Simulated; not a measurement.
# LaH2, r2SCAN: a self-consistent calculation at fixed positions

Program: an electronic-structure code (development build), plane waves with its own PAW datasets. The cell is a known structure type with other elements put in, at an estimated volume. It was generated, and needn't be a real material.

## Input

Lengths are in Å, energies in eV and positions fractional. Keys for the starting density, mixing and convergence are left out.

```yaml
crystal:
  lattice:
    - [0.0, 2.754375, 2.754375]
    - [2.754375, 0.0, 2.754375]
    - [2.754375, 2.754375, 0.0]
  atoms:
    - { symbol: La, position: [0.0, 0.0, 0.0] }
    - { symbol: H, position: [0.25, 0.25, 0.25] }
    - { symbol: H, position: [0.75, 0.75, 0.75] }
kpoints:
  mp_grid: { grid: [6, 6, 6], shift: [0.0, 0.0, 0.0] }
magnetization:
  spin_polarized: false
scf:
  occupations: { method: fermi_dirac }
  lower_state_search: "off"
hamiltonian:
  pseudopotentials: { kind: paw }
  xc: r2scan
basis:
  ecutwfc: 500
```

## Result

- Free energy: -6298.7306 eV per cell, -2099.5769 eV per atom (its zero depends on the PAW datasets)
- Energy extrapolated to zero smearing: -6298.7212 eV per cell
- Valence electrons: 13
- k-points at the start of the run: 16
- Spin: not polarised

Electrons near each atom are the smooth valence density's integral over a sphere (radii in Å: La 1.40, H 0.66). The spheres may overlap, only waves up to 11 Å⁻¹ are summed, and the values aren't ionic charges.

| Atom | Electrons |
|---|---|
| La 1 | 8.21 |
| H 2 | 0.70 |
| H 3 | 0.70 |

Long-wave Fourier components of the smooth valence density, as its integral over the cell times exp(-iG·r), in electrons:

| h k l | d, Å | Re | Im |
|---|---|---|---|
| 0 0 1 | 3.180 | 4.35 | 0.00 |
| 0 1 0 | 3.180 | 4.35 | 0.00 |
| 1 0 0 | 3.180 | 4.35 | 0.00 |
| 1 1 1 | 3.180 | 4.35 | 0.00 |
| 0 1 1 | 2.754 | 1.97 | 0.00 |
| 1 0 1 | 2.754 | 1.97 | 0.00 |
| 1 1 0 | 2.754 | 1.97 | 0.00 |
| 0 1 -1 | 1.948 | 2.27 | 0.00 |
| 1 0 -1 | 1.948 | 2.27 | 0.00 |
| 1 1 2 | 1.948 | 2.27 | 0.00 |
| 1 2 1 | 1.948 | 2.27 | 0.00 |
| 1 -1 0 | 1.948 | 2.27 | 0.00 |
| 2 1 1 | 1.948 | 2.27 | 0.00 |
| 0 1 2 | 1.661 | 0.48 | 0.00 |

This state isn't known to be the ground state.
